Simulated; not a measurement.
# S8Pd2P2Na2, PBE: a self-consistent calculation at fixed positions

Program: an electronic-structure code (development build), plane waves with its own PAW datasets. The cell is strained, with displaced atoms. It was generated, and needn't be a real material.

## Input

Lengths are in Å, energies in eV and positions fractional. Keys for the starting density, mixing and convergence are left out.

```yaml
crystal:
  lattice:
    - [0.003353, 7.262727, -0.001384]
    - [7.260776, 0.003353, -0.000684]
    - [3.632637, 3.634198, -6.082957]
  atoms:
    - { symbol: S, position: [0.292586, 0.487158, 0.71859] }
    - { symbol: S, position: [0.493737, 0.996114, 0.727297] }
    - { symbol: S, position: [0.987367, 0.791371, 0.730077] }
    - { symbol: S, position: [0.806416, 0.278089, 0.722571] }
    - { symbol: S, position: [0.215008, 0.709887, 0.272667] }
    - { symbol: S, position: [0.006515, 0.198051, 0.288975] }
    - { symbol: S, position: [0.502557, 0.02166, 0.278162] }
    - { symbol: S, position: [0.701923, 0.508529, 0.274444] }
    - { symbol: Pd, position: [0.987647, 0.491027, 0.000425] }
    - { symbol: Pd, position: [0.506845, 0.996569, 0.995527] }
    - { symbol: P, position: [0.239766, 0.746607, 0.497755] }
    - { symbol: P, position: [0.74906, 0.244037, 0.508539] }
    - { symbol: Na, position: [0.271427, 0.250239, 0.482605] }
    - { symbol: Na, position: [0.755813, 0.759879, 0.491994] }
kpoints:
  mp_grid: { grid: [3, 3, 3], shift: [0.0, 0.0, 0.5] }
magnetization:
  spin_polarized: false
scf:
  occupations: { method: fermi_dirac }
  lower_state_search: "off"
hamiltonian:
  pseudopotentials: { kind: paw }
  xc: pbe
basis:
  ecutwfc: 420
```

## Result

- Free energy: -25653.9120 eV per cell, -1832.4223 eV per atom (its zero depends on the PAW datasets)
- Energy extrapolated to zero smearing: -25653.9118 eV per cell
- Valence electrons: 112
- k-points at the start of the run: 14
- Spin: not polarised

Electrons near each atom are the smooth valence density's integral over a sphere (radii in Å: S 1.32, Pd 1.40, P 1.39, Na 1.40). The spheres may overlap, only waves up to 11 Å⁻¹ are summed, and the values aren't ionic charges.

| Atom | Electrons |
|---|---|
| S 1 | 5.45 |
| S 2 | 5.70 |
| S 3 | 5.50 |
| S 4 | 5.52 |
| S 5 | 5.56 |
| S 6 | 5.49 |
| S 7 | 5.46 |
| S 8 | 5.45 |
| Pd 9 | 17.58 |
| Pd 10 | 17.71 |
| P 11 | 5.48 |
| P 12 | 5.63 |
| Na 13 | 8.22 |
| Na 14 | 8.17 |

Long-wave Fourier components of the smooth valence density, as the integral over the cell of the density times exp(-iG·r), in electrons:

| h k l | d, Å | Re | Im |
|---|---|---|---|
| 1 0 1 | 6.237 | -0.69 | 2.44 |
| 0 1 1 | 6.235 | -0.75 | 0.93 |
| 1 0 0 | 6.235 | -0.61 | 1.85 |
| 0 1 0 | 6.234 | 1.31 | -1.28 |
| 0 0 1 | 6.082 | 1.71 | -0.67 |
| 1 1 1 | 5.137 | -34.2 | -3.57 |
| 1 -1 0 | 5.133 | -33.4 | 0.09 |
| 1 1 2 | 3.925 | -35.3 | -3.24 |
| 1 1 0 | 3.924 | -34.3 | 0.80 |
| 1 -1 1 | 3.923 | -36.5 | -0.93 |
| 1 -1 -1 | 3.922 | -34.3 | 2.46 |
| 2 0 1 | 3.631 | 36.3 | 0.34 |
| 0 2 1 | 3.630 | 36.5 | 2.77 |
| 1 0 2 | 3.541 | 0.55 | 1.18 |

This state isn't known to be the ground state.
